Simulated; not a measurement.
# Sn3Hf4Pt6, r2SCAN: a self-consistent calculation at fixed positions

Program: an electronic-structure code (development build), plane waves with its own PAW datasets. The system is an isolated atom, molecule or cluster in a periodic box.

## Input

Lengths are in Å, energies in eV and positions fractional. Keys for the starting density, mixing and convergence are left out.

```yaml
crystal:
  lattice:
    - [13.182005, 0.0, 0.0]
    - [0.0, 14.984004, 0.0]
    - [0.0, 0.0, 14.544223]
  atoms:
    - { symbol: Sn, position: [0.493164201, 0.434272494, 0.46783462] }
    - { symbol: Hf, position: [0.689506686, 0.412017691, 0.520920499] }
    - { symbol: Hf, position: [0.423090071, 0.589451579, 0.533520857] }
    - { symbol: Pt, position: [0.412168102, 0.594012557, 0.353242086] }
    - { symbol: Pt, position: [0.618688491, 0.572084981, 0.592496512] }
    - { symbol: Hf, position: [0.485630963, 0.437056049, 0.281412367] }
    - { symbol: Pt, position: [0.684347576, 0.417290586, 0.335095609] }
    - { symbol: Pt, position: [0.371021362, 0.30118166, 0.347246539] }
    - { symbol: Pt, position: [0.580759035, 0.273152904, 0.587201601] }
    - { symbol: Hf, position: [0.383335837, 0.29564914, 0.528985769] }
    - { symbol: Sn, position: [0.428849146, 0.5837896, 0.718587633] }
    - { symbol: Pt, position: [0.310493314, 0.447993294, 0.600815146] }
    - { symbol: Sn, position: [0.534847463, 0.726847096, 0.470157346] }
kpoints:
  mp_grid: { grid: [1, 1, 1], shift: [0.0, 0.0, 0.0] }
magnetization:
  spin_polarized: false
scf:
  occupations: { method: fermi_dirac }
  lower_state_search: "off"
hamiltonian:
  pseudopotentials: { kind: paw }
  xc: r2scan
basis:
  ecutwfc: 500
```

## Result

- Free energy: -156250.6145 eV per cell, -12019.2780 eV per atom (its zero depends on the PAW datasets)
- Energy extrapolated to zero smearing: -156250.3209 eV per cell
- Valence electrons: 254
- k-points at the start of the run: 1
- Spin: not polarised

Electrons near each atom are the smooth valence density's integral over a sphere (radii in Å: Sn 1.40, Hf 1.40, Pt 1.40). The spheres may overlap, only waves up to 11 Å⁻¹ are summed, and the values aren't ionic charges.

| Atom | Electrons |
|---|---|
| Sn 1 | 12.55 |
| Hf 2 | 23.83 |
| Hf 3 | 24.15 |
| Pt 4 | 16.89 |
| Pt 5 | 16.83 |
| Hf 6 | 23.83 |
| Pt 7 | 16.88 |
| Pt 8 | 16.92 |
| Pt 9 | 16.88 |
| Hf 10 | 23.88 |
| Sn 11 | 12.11 |
| Pt 12 | 16.87 |
| Sn 13 | 12.10 |

Long-wave Fourier components of the smooth valence density, as its integral over the cell times exp(-iG·r), in electrons:

| h k l | d, Å | Re | Im |
|---|---|---|---|
| 0 1 0 | 14.984 | -171 | -50.0 |
| 0 0 1 | 14.544 | -183 | -18.0 |
| 1 0 0 | 13.182 | -183 | -12.6 |
| 0 1 1 | 10.436 | 100 | 51.7 |
| 0 1 -1 | 10.436 | 133 | 22.1 |
| 1 1 0 | 9.897 | 120 | 28.1 |
| 1 -1 0 | 9.897 | 120 | -21.5 |
| 1 0 1 | 9.767 | 130 | 21.7 |
| 1 0 -1 | 9.767 | 128 | -12.5 |
| 1 1 1 | 8.182 | -73.2 | -29.5 |
| 1 1 -1 | 8.182 | -80.8 | -1.44 |
| 1 -1 1 | 8.182 | -99.6 | 1.05 |
| 1 -1 -1 | 8.182 | -59.7 | 35.4 |
| 0 2 0 | 7.492 | 29.5 | 35.1 |

This state isn't known to be the ground state.
